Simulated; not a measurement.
# ScPt3N2H8Ge2, PBE: a self-consistent calculation at fixed positions

Program: an electronic-structure code (development build), plane waves with its own PAW datasets. The cell is a stack of two films. It was generated, and needn't be a real material.

## Input

Lengths are in Å, energies in eV and positions fractional. Keys for the starting density, mixing and convergence are left out.

```yaml
crystal:
  lattice:
    - [5.057385, -0.0528, 0.07827]
    - [-2.574419, 4.504676, -0.085011]
    - [0.148814, -0.100717, 9.734269]
  atoms:
    - { symbol: Sc, position: [0.805611, 0.800897, 0.150456] }
    - { symbol: Pt, position: [0.80903, 0.308713, 0.136578] }
    - { symbol: Pt, position: [0.298286, 0.291111, 0.136653] }
    - { symbol: Pt, position: [0.284547, 0.781546, 0.139242] }
    - { symbol: "N", position: [0.761682, 0.202522, 0.835677] }
    - { symbol: "N", position: [0.115769, 0.870292, 0.515931] }
    - { symbol: H, position: [0.775944, 0.209543, 0.744458] }
    - { symbol: H, position: [0.146701, 0.893462, 0.418266] }
    - { symbol: H, position: [0.914219, 0.076816, 0.857814] }
    - { symbol: H, position: [0.375191, 0.026645, 0.54117] }
    - { symbol: H, position: [0.889448, 0.482114, 0.859722] }
    - { symbol: H, position: [0.998428, 0.992815, 0.53715] }
    - { symbol: H, position: [0.523511, 0.095017, 0.851515] }
    - { symbol: H, position: [0.004763, 0.644711, 0.533051] }
    - { symbol: Ge, position: [0.776966, 0.204194, 0.589298] }
    - { symbol: Ge, position: [0.105855, 0.882637, 0.915297] }
kpoints:
  mp_grid: { grid: [4, 4, 2], shift: [0.5, 0.5, 0.0] }
magnetization:
  spin_polarized: false
scf:
  occupations: { method: fermi_dirac }
  lower_state_search: "off"
hamiltonian:
  pseudopotentials: { kind: paw }
  xc: pbe
basis:
  ecutwfc: 420
```

## Result

- Free energy: -49182.4797 eV per cell, -3073.9050 eV per atom (its zero depends on the PAW datasets)
- Energy extrapolated to zero smearing: -49182.3588 eV per cell
- Valence electrons: 111
- k-points at the start of the run: 16
- Spin: not polarised

Electrons near each atom are the smooth valence density's integral over a sphere (radii in Å: Sc 1.40, Pt 1.40, N 1.02, H 0.66, Ge 1.40). The spheres may overlap, only waves up to 11 Å⁻¹ are summed, and the values aren't ionic charges.

| Atom | Electrons |
|---|---|
| Sc 1 | 10.17 |
| Pt 2 | 17.33 |
| Pt 3 | 17.30 |
| Pt 4 | 17.39 |
| N 5 | 5.44 |
| N 6 | 5.57 |
| H 7 | 1.36 |
| H 8 | 1.08 |
| H 9 | 0.68 |
| H 10 | 0.78 |
| H 11 | 0.67 |
| H 12 | 0.88 |
| H 13 | 0.93 |
| H 14 | 0.94 |
| Ge 15 | 12.99 |
| Ge 16 | 13.07 |

Long-wave Fourier components of the smooth valence density, as its integral over the cell times exp(-iG·r), in electrons:

| h k l | d, Å | Re | Im |
|---|---|---|---|
| 0 0 1 | 9.729 | 35.4 | -25.5 |
| 0 0 2 | 4.865 | 4.71 | -47.3 |
| 0 1 0 | 4.477 | 14.8 | -10.2 |
| 1 -1 0 | 4.440 | -19.9 | -11.3 |
| 1 0 0 | 4.364 | 17.0 | -0.32 |
| 0 1 -1 | 4.098 | -4.09 | -4.65 |
| 1 -1 1 | 4.097 | 5.06 | -12.4 |
| 0 1 1 | 4.036 | 1.85 | 15.5 |
| 1 0 1 | 4.007 | -8.84 | -7.33 |
| 1 -1 -1 | 3.985 | 2.22 | -2.79 |
| 1 0 -1 | 3.958 | 13.8 | -18.9 |
| 1 -1 2 | 3.341 | 9.92 | 2.72 |
| 0 1 -2 | 3.328 | 22.9 | -3.68 |
| 1 0 2 | 3.276 | 12.5 | 0.94 |

This state isn't known to be the ground state.
